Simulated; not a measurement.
# Se4Nd4, PBE: a self-consistent calculation at fixed positions

Program: an electronic-structure code (development build), plane waves with its own PAW datasets. The cell is strained, with displaced atoms. It was generated, and needn't be a real material.

## Input

Lengths are in Å, energies in eV and positions fractional. Keys for the starting density, mixing and convergence are left out.

```yaml
crystal:
  lattice:
    - [-3.047969, -0.023546, 2.986761]
    - [3.145337, -5.95292, 3.131222]
    - [2.983389, 5.743879, 2.87509]
  atoms:
    - { symbol: Se, position: [0.996743, 0.238996, 0.790756] }
    - { symbol: Se, position: [0.932891, 0.732864, 0.239499] }
    - { symbol: Se, position: [0.521312, 0.284089, 0.253879] }
    - { symbol: Se, position: [0.501079, 0.74315, 0.752454] }
    - { symbol: Nd, position: [0.032165, 0.99947, 0.9964] }
    - { symbol: Nd, position: [0.034445, 0.487086, 0.466135] }
    - { symbol: Nd, position: [0.492854, 0.958315, 0.480548] }
    - { symbol: Nd, position: [0.516084, 0.506939, 0.977799] }
kpoints:
  mp_grid: { grid: [4, 3, 3], shift: [0.5, 0.0, 0.0] }
magnetization:
  spin_polarized: false
scf:
  occupations: { method: fermi_dirac }
  lower_state_search: "off"
hamiltonian:
  pseudopotentials: { kind: paw }
  xc: pbe
basis:
  ecutwfc: 420
```

## Result

- Free energy: -51207.8321 eV per cell, -6400.9790 eV per atom (its zero depends on the PAW datasets)
- Energy extrapolated to zero smearing: -51206.6226 eV per cell
- Valence electrons: 120
- k-points at the start of the run: 18
- Spin: not polarised

Electrons near each atom are the smooth valence density's integral over a sphere (radii in Å: Se 1.40, Nd 1.40). The spheres may overlap, only waves up to 11 Å⁻¹ are summed, and the values aren't ionic charges.

| Atom | Electrons |
|---|---|
| Se 1 | 15.17 |
| Se 2 | 15.25 |
| Se 3 | 15.19 |
| Se 4 | 15.20 |
| Nd 5 | 11.61 |
| Nd 6 | 11.60 |
| Nd 7 | 11.55 |
| Nd 8 | 11.64 |

Long-wave Fourier components of the smooth valence density, as the integral over the cell of the density times exp(-iG·r), in electrons:

| h k l | d, Å | Re | Im |
|---|---|---|---|
| 0 1 0 | 7.082 | -4.74 | 2.97 |
| 0 0 1 | 6.753 | 4.82 | -2.47 |
| 0 1 -1 | 5.843 | 0.68 | -8.28 |
| 0 1 1 | 4.286 | 0.27 | 1.14 |
| 1 0 0 | 4.266 | -1.38 | 4.14 |
| 1 -1 0 | 3.670 | 6.40 | 2.66 |
| 1 0 -1 | 3.645 | -1.65 | 2.65 |
| 1 1 0 | 3.639 | -0.21 | -6.53 |
| 0 2 -1 | 3.615 | -8.45 | -4.60 |
| 1 0 1 | 3.570 | 9.90 | 0.58 |
| 0 2 0 | 3.541 | -16.3 | 4.33 |
| 0 1 -2 | 3.482 | -3.20 | 2.86 |
| 1 1 -1 | 3.465 | -15.2 | -11.3 |
| 1 -1 1 | 3.426 | -15.6 | -2.88 |

This state isn't known to be the ground state. Spin polarisation was switched off, and a magnetic state may lie much lower.
